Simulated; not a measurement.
# Ca2Tb2F12, PBE: a self-consistent calculation at fixed positions

Program: an electronic-structure code (development build), plane waves with its own PAW datasets. The cell is strained, with displaced atoms. It was generated, and needn't be a real material.

## Input

Lengths are in Å, energies in eV and positions fractional. Keys for the starting density, mixing and convergence are left out.

```yaml
crystal:
  lattice:
    - [5.43626, -0.135878, -0.097753]
    - [-0.135878, 5.275391, -0.118965]
    - [-0.143033, -0.174071, 7.910915]
  atoms:
    - { symbol: Ca, position: [0.992868, 0.998171, 0.495653] }
    - { symbol: Ca, position: [0.983614, 0.002153, 0.983117] }
    - { symbol: Tb, position: [0.526238, 0.510177, 0.75165] }
    - { symbol: Tb, position: [0.49058, 0.483447, 0.253261] }
    - { symbol: F, position: [0.219272, 0.266466, 0.321727] }
    - { symbol: F, position: [0.739163, 0.23588, 0.823481] }
    - { symbol: F, position: [0.801254, 0.746432, 0.31691] }
    - { symbol: F, position: [0.221745, 0.764605, 0.817562] }
    - { symbol: F, position: [0.790063, 0.738182, 0.685583] }
    - { symbol: F, position: [0.234884, 0.821658, 0.182786] }
    - { symbol: F, position: [0.200561, 0.286392, 0.686592] }
    - { symbol: F, position: [0.736733, 0.227814, 0.171064] }
    - { symbol: F, position: [0.372694, 0.682819, 0.499789] }
    - { symbol: F, position: [0.315886, 0.329224, 0.006659] }
    - { symbol: F, position: [0.638127, 0.302709, 0.520251] }
    - { symbol: F, position: [0.694262, 0.655455, 0.99718] }
kpoints:
  mp_grid: { grid: [4, 4, 3], shift: [0.5, 0.5, 0.0] }
magnetization:
  spin_polarized: false
scf:
  occupations: { method: fermi_dirac }
  lower_state_search: "off"
hamiltonian:
  pseudopotentials: { kind: paw }
  xc: pbe
basis:
  ecutwfc: 420
```

## Result

- Free energy: -33230.9180 eV per cell, -2076.9324 eV per atom (its zero depends on the PAW datasets)
- Energy extrapolated to zero smearing: -33230.0847 eV per cell
- Valence electrons: 142
- k-points at the start of the run: 24
- Spin: not polarised

Electrons near each atom are the smooth valence density's integral over a sphere (radii in Å: Ca 1.40, Tb 1.40, F 0.96). The spheres may overlap, only waves up to 11 Å⁻¹ are summed, and the values aren't ionic charges.

| Atom | Electrons |
|---|---|
| Ca 1 | 8.43 |
| Ca 2 | 8.45 |
| Tb 3 | 17.27 |
| Tb 4 | 17.08 |
| F 5 | 6.75 |
| F 6 | 6.74 |
| F 7 | 6.71 |
| F 8 | 6.67 |
| F 9 | 6.76 |
| F 10 | 6.64 |
| F 11 | 6.69 |
| F 12 | 6.71 |
| F 13 | 6.67 |
| F 14 | 6.68 |
| F 15 | 6.69 |
| F 16 | 6.70 |

Long-wave Fourier components of the smooth valence density, as its integral over the cell times exp(-iG·r), in electrons:

| h k l | d, Å | Re | Im |
|---|---|---|---|
| 0 0 1 | 7.901 | 0.70 | 1.66 |
| 1 0 0 | 5.428 | -21.3 | 3.14 |
| 0 1 0 | 5.266 | -24.7 | -1.51 |
| 1 0 -1 | 4.555 | 6.03 | 0.03 |
| 0 1 -1 | 4.478 | 3.66 | 1.96 |
| 1 0 1 | 4.397 | -3.11 | 2.29 |
| 0 1 1 | 4.292 | -0.93 | -4.05 |
| 0 0 2 | 3.950 | -21.1 | 1.12 |
| 1 -1 0 | 3.882 | 46.0 | -4.98 |
| 1 1 0 | 3.685 | 42.4 | 2.61 |
| 1 -1 1 | 3.494 | -3.39 | -4.08 |
| 1 -1 -1 | 3.475 | -1.02 | -1.85 |
| 1 1 -1 | 3.416 | -2.24 | -1.66 |
| 1 1 1 | 3.268 | 4.60 | 0.83 |

This state isn't known to be the ground state.
